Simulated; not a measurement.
# Si2DyAl2, PBE +U: a self-consistent calculation at fixed positions

Program: an electronic-structure code (development build), plane waves with its own PAW datasets. The cell is strained, with displaced atoms. It was generated, and needn't be a real material.

## Input

Lengths are in Å, energies in eV and positions fractional. Keys for the starting density, mixing and convergence are left out.

```yaml
crystal:
  lattice:
    - [4.019192, -0.022519, -0.044107]
    - [-2.029098, 3.635108, 0.025539]
    - [-0.069232, 0.006319, 6.583911]
  atoms:
    - { symbol: Si, position: [0.304608, 0.652762, 0.27212], spin: 0.0 }
    - { symbol: Si, position: [0.662318, 0.351169, 0.72277], spin: 0.0 }
    - { symbol: Dy, position: [0.010003, 0.9765, 0.02008], spin: 3.5 }
    - { symbol: Al, position: [0.352995, 0.667744, 0.615588], spin: 0.0 }
    - { symbol: Al, position: [0.642333, 0.315695, 0.378086], spin: 0.0 }
  symmetry: { detect: false, time_reversal: true }
kpoints:
  mp_grid: { grid: [5, 5, 3], shift: [0.5, 0.5, 0.5] }
magnetization:
  spin_polarized: true
scf:
  occupations: { method: cold, width: 0.1842 }
hamiltonian:
  pseudopotentials: { kind: paw }
  xc: pbe
  hubbard:
    projectors: all-electron-ortho-atomic
    sites: [{ species: Dy, l: f, u_eff: 3.45 }]
basis:
  ecutwfc: 420
```

## Result

- Free energy: -12952.4081 eV per cell, -2590.4816 eV per atom (its zero depends on the PAW datasets)
- Energy extrapolated to zero smearing: -12952.4012 eV per cell
- Valence electrons: 34
- k-points at the start of the run: 38
- Spin: collinear
- Total spin moment of the cell: about 4.9 μB

Electrons near each atom are the smooth valence density's integral over a sphere (radii in Å: Si 1.40, Dy 1.40, Al 1.40). The spheres may overlap, only waves up to 11 Å⁻¹ are summed, and the values aren't ionic charges. The spin moments are the program's own, from other spheres that don't overlap.

| Atom | Electrons | Spin moment, μB |
|---|---|---|
| Si 1 | 3.76 | -0.01 |
| Si 2 | 3.67 | -0.01 |
| Dy 3 | 17.80 | 4.79 |
| Al 4 | 2.45 | 0.00 |
| Al 5 | 2.46 | 0.00 |

Eigenvalues of the Hubbard occupation matrices (spin up; spin down):

- Dy 3 4f: 1.00 1.00 1.00 1.00 1.00 1.00 1.00; 0.00 0.00 0.01 0.01 0.24 0.99 1.00

Long-wave Fourier components of the smooth valence density, as its integral over the cell times exp(-iG·r), in electrons:

| h k l | d, Å | Re | Im |
|---|---|---|---|
| 0 0 1 | 6.583 | 13.4 | -2.32 |
| 0 1 0 | 3.624 | 11.1 | 2.08 |
| 1 -1 0 | 3.531 | 11.3 | -3.11 |
| 1 0 0 | 3.498 | 11.3 | -1.06 |
| 0 0 2 | 3.291 | 10.3 | -3.45 |
| 0 1 1 | 3.177 | 15.1 | 0.25 |
| 0 1 -1 | 3.172 | 11.9 | 3.64 |
| 1 -1 -1 | 3.137 | 12.0 | -1.39 |
| 1 0 -1 | 3.112 | 15.2 | 1.03 |
| 1 -1 1 | 3.086 | 14.0 | -3.89 |
| 1 0 1 | 3.066 | 11.6 | -2.61 |
| 0 1 2 | 2.438 | 10.9 | -1.09 |
| 0 1 -2 | 2.434 | 10.4 | 4.06 |
| 1 -1 -2 | 2.432 | 11.1 | 0.54 |

This state isn't known to be the ground state. An open f shell has many self-consistent states, and a run often ends in a higher one.
